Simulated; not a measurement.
# Sr2Mn2I2, PBE: a self-consistent calculation at fixed positions

Program: an electronic-structure code (development build), plane waves with its own PAW datasets. The cell is a known structure type with other elements put in, then strained and with its atoms displaced. It was generated, and needn't be a real material.

## Input

Lengths are in Å, energies in eV and positions fractional. Keys for the starting density, mixing and convergence are left out.

```yaml
crystal:
  lattice:
    - [4.569063, -0.013343, 0.031575]
    - [-0.013343, 4.533218, 0.081734]
    - [0.061041, 0.158008, 8.413998]
  atoms:
    - { symbol: Sr, position: [0.956279, 0.438045, 0.222265] }
    - { symbol: Sr, position: [0.50569, 0.987042, 0.817119] }
    - { symbol: Mn, position: [0.04699, 0.994198, 0.995815] }
    - { symbol: Mn, position: [0.540803, 0.519976, 0.989016] }
    - { symbol: I, position: [0.943258, 0.575916, 0.719401] }
    - { symbol: I, position: [0.472803, 0.967773, 0.299321] }
kpoints:
  mp_grid: { grid: [4, 4, 2], shift: [0.5, 0.0, 0.5] }
magnetization:
  spin_polarized: false
scf:
  occupations: { method: fermi_dirac }
  lower_state_search: "off"
hamiltonian:
  pseudopotentials: { kind: paw }
  xc: pbe
basis:
  ecutwfc: 420
```

## Result

- Free energy: -29906.9166 eV per cell, -4984.4861 eV per atom (its zero depends on the PAW datasets)
- Energy extrapolated to zero smearing: -29906.6452 eV per cell
- Valence electrons: 84
- k-points at the start of the run: 16
- Spin: not polarised

Electrons near each atom are the smooth valence density's integral over a sphere (radii in Å: Sr 1.40, Mn 1.40, I 1.40). The spheres may overlap, only waves up to 11 Å⁻¹ are summed, and the values aren't ionic charges.

| Atom | Electrons |
|---|---|
| Sr 1 | 8.20 |
| Sr 2 | 8.42 |
| Mn 3 | 14.25 |
| Mn 4 | 14.31 |
| I 5 | 15.13 |
| I 6 | 15.12 |

Long-wave Fourier components of the smooth valence density, as its integral over the cell times exp(-iG·r), in electrons:

| h k l | d, Å | Re | Im |
|---|---|---|---|
| 0 0 1 | 8.409 | 25.9 | 1.19 |
| 1 0 0 | 4.569 | -1.10 | 4.03 |
| 0 1 0 | 4.531 | 1.84 | 8.80 |
| 0 0 2 | 4.205 | -7.85 | 7.55 |
| 0 1 1 | 4.051 | -6.16 | -11.9 |
| 1 0 1 | 4.039 | -5.02 | 10.8 |
| 1 0 -1 | 3.990 | 4.81 | -11.3 |
| 0 1 -1 | 3.929 | 6.08 | 11.5 |
| 1 -1 0 | 3.227 | -6.82 | -11.4 |
| 1 1 0 | 3.207 | -8.94 | -12.7 |
| 0 1 2 | 3.140 | 0.85 | 10.9 |
| 1 0 2 | 3.116 | 0.78 | -19.6 |
| 1 0 -2 | 3.072 | -4.49 | 12.0 |
| 1 1 1 | 3.033 | 15.1 | -6.82 |

This state isn't known to be the ground state.
